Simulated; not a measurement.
# Ag2Mg3Pr2, PBE: a self-consistent calculation at fixed positions

Program: an electronic-structure code (development build), plane waves with its own PAW datasets. The cell is a crystal's, with a point defect. It was generated, and needn't be a real material.

## Input

Lengths are in Å, energies in eV and positions fractional. Keys for the starting density, mixing and convergence are left out.

```yaml
crystal:
  lattice:
    - [-3.712397, 7.372491, 3.616547]
    - [3.622358, -0.036649, 3.599806]
    - [3.621632, 3.658825, -0.035923]
  atoms:
    - { symbol: Ag, position: [0.994964, 0.892738, 0.043624] }
    - { symbol: Ag, position: [0.516319, 0.466461, 0.98196] }
    - { symbol: Mg, position: [0.141282, 0.347308, 0.208839] }
    - { symbol: Mg, position: [0.35862, 0.129933, 0.795077] }
    - { symbol: Mg, position: [0.905377, 0.611914, 0.838355] }
    - { symbol: Pr, position: [0.241727, 0.776245, 0.529867] }
    - { symbol: Pr, position: [0.765714, 0.283563, 0.495572] }
kpoints:
  mp_grid: { grid: [2, 4, 4], shift: [0.0, 0.0, 0.0] }
magnetization:
  spin_polarized: false
scf:
  occupations: { method: fermi_dirac }
  lower_state_search: "off"
hamiltonian:
  pseudopotentials: { kind: paw }
  xc: pbe
basis:
  ecutwfc: 420
```

## Result

- Free energy: -34818.3144 eV per cell, -4974.0449 eV per atom (its zero depends on the PAW datasets)
- Energy extrapolated to zero smearing: -34817.7350 eV per cell
- Valence electrons: 94
- k-points at the start of the run: 20
- Spin: not polarised

Electrons near each atom are the smooth valence density's integral over a sphere (radii in Å: Ag 1.40, Mg 1.40, Pr 1.40). The spheres may overlap, only waves up to 11 Å⁻¹ are summed, and the values aren't ionic charges.

| Atom | Electrons |
|---|---|
| Ag 1 | 18.08 |
| Ag 2 | 17.93 |
| Mg 3 | 9.03 |
| Mg 4 | 8.95 |
| Mg 5 | 9.18 |
| Pr 6 | 10.51 |
| Pr 7 | 10.38 |

Long-wave Fourier components of the smooth valence density, as its integral over the cell times exp(-iG·r), in electrons:

| h k l | d, Å | Re | Im |
|---|---|---|---|
| 1 0 0 | 8.475 | 9.65 | -7.00 |
| 1 0 1 | 4.428 | -0.37 | -9.09 |
| 0 1 0 | 4.376 | -8.82 | -0.84 |
| 0 1 1 | 4.364 | -10.1 | 5.46 |
| 2 0 0 | 4.238 | 14.0 | 6.07 |
| 1 -1 0 | 4.224 | 12.0 | -24.6 |
| 0 0 1 | 4.224 | 22.6 | 5.66 |
| 1 1 1 | 4.168 | 4.03 | 7.83 |
| 2 0 1 | 3.681 | 22.4 | 0.32 |
| 1 -1 -1 | 3.644 | 18.7 | -9.04 |
| 1 1 0 | 3.622 | 15.6 | 7.57 |
| 2 -1 0 | 3.377 | -0.21 | -2.89 |
| 1 0 -1 | 3.353 | 3.90 | 9.79 |
| 2 1 1 | 3.325 | -3.53 | 9.40 |

This state isn't known to be the ground state.
